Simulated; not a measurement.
# Lu2Sr2Cu2S6, PBE with spin-orbit coupling: a self-consistent calculation at fixed positions

Program: an electronic-structure code (development build), plane waves with its own PAW datasets. The cell is strained, with displaced atoms. It was generated, and needn't be a real material.

## Input

Lengths are in Å, energies in eV and positions fractional. Keys for the starting density, mixing and convergence are left out.

```yaml
crystal:
  lattice:
    - [3.963217, -0.003293, -0.001746]
    - [1.98706, -6.564944, -0.005575]
    - [0.004473, -0.007277, -10.134308]
  atoms:
    - { symbol: Lu, position: [0.08355, 0.979296, 0.008621] }
    - { symbol: Lu, position: [0.026653, 0.029499, 0.525555] }
    - { symbol: Sr, position: [0.717621, 0.526217, 0.748064] }
    - { symbol: Sr, position: [0.255693, 0.502313, 0.289032] }
    - { symbol: Cu, position: [0.466147, 0.091015, 0.751299] }
    - { symbol: Cu, position: [0.527782, 0.951035, 0.256329] }
    - { symbol: S, position: [0.336528, 0.324976, 0.930018] }
    - { symbol: S, position: [0.632133, 0.66493, 0.415855] }
    - { symbol: S, position: [0.634774, 0.723047, 0.029726] }
    - { symbol: S, position: [0.395829, 0.243998, 0.562152] }
    - { symbol: S, position: [0.12476, 0.828819, 0.75137] }
    - { symbol: S, position: [0.937979, 0.101641, 0.295236] }
kpoints:
  mp_grid: { grid: [5, 3, 2], shift: [0.5, 0.5, 0.0] }
magnetization:
  noncollinear: true
  spin_orbit: true
scf:
  occupations: { method: gaussian, width: 0.1344 }
hamiltonian:
  pseudopotentials: { kind: paw_fr }
  xc: pbe
basis:
  ecutwfc: 420
```

## Result

- Free energy: -55268.5458 eV per cell, -4605.7122 eV per atom (its zero depends on the PAW datasets)
- Energy extrapolated to zero smearing: -55268.5458 eV per cell
- Valence electrons: 144
- k-points at the start of the run: 16
- Spin: spinor wavefunctions, with every site's spin moment under 0.01 μB

Electrons near each atom are the smooth valence density's integral over a sphere (radii in Å: Lu 1.40, Sr 1.40, Cu 1.40, S 1.32). The spheres may overlap, only waves up to 11 Å⁻¹ are summed, and the values aren't ionic charges.

| Atom | Electrons |
|---|---|
| Lu 1 | 22.84 |
| Lu 2 | 23.13 |
| Sr 3 | 8.08 |
| Sr 4 | 8.16 |
| Cu 5 | 18.68 |
| Cu 6 | 18.68 |
| S 7 | 5.28 |
| S 8 | 5.46 |
| S 9 | 5.40 |
| S 10 | 5.64 |
| S 11 | 5.46 |
| S 12 | 5.58 |

Long-wave Fourier components of the smooth valence density, as its integral over the cell times exp(-iG·r), in electrons:

| h k l | d, Å | Re | Im |
|---|---|---|---|
| 0 0 1 | 10.134 | -3.59 | 3.70 |
| 0 1 0 | 6.563 | 61.3 | -2.73 |
| 0 1 1 | 5.513 | 13.9 | 8.19 |
| 0 1 -1 | 5.505 | -14.1 | 9.53 |
| 0 0 2 | 5.067 | -1.91 | 1.21 |
| 0 1 2 | 4.014 | 11.7 | -10.3 |
| 0 1 -2 | 4.008 | 14.7 | 11.6 |
| 1 1 0 | 3.796 | 5.08 | -11.0 |
| 1 0 0 | 3.792 | -0.82 | -14.7 |
| 1 1 1 | 3.556 | -3.76 | 0.82 |
| 1 1 -1 | 3.553 | 0.73 | -3.37 |
| 1 0 1 | 3.552 | 0.95 | -5.46 |
| 1 0 -1 | 3.551 | -4.52 | -6.42 |
| 0 0 3 | 3.378 | 11.8 | 4.04 |

This state isn't known to be the ground state.
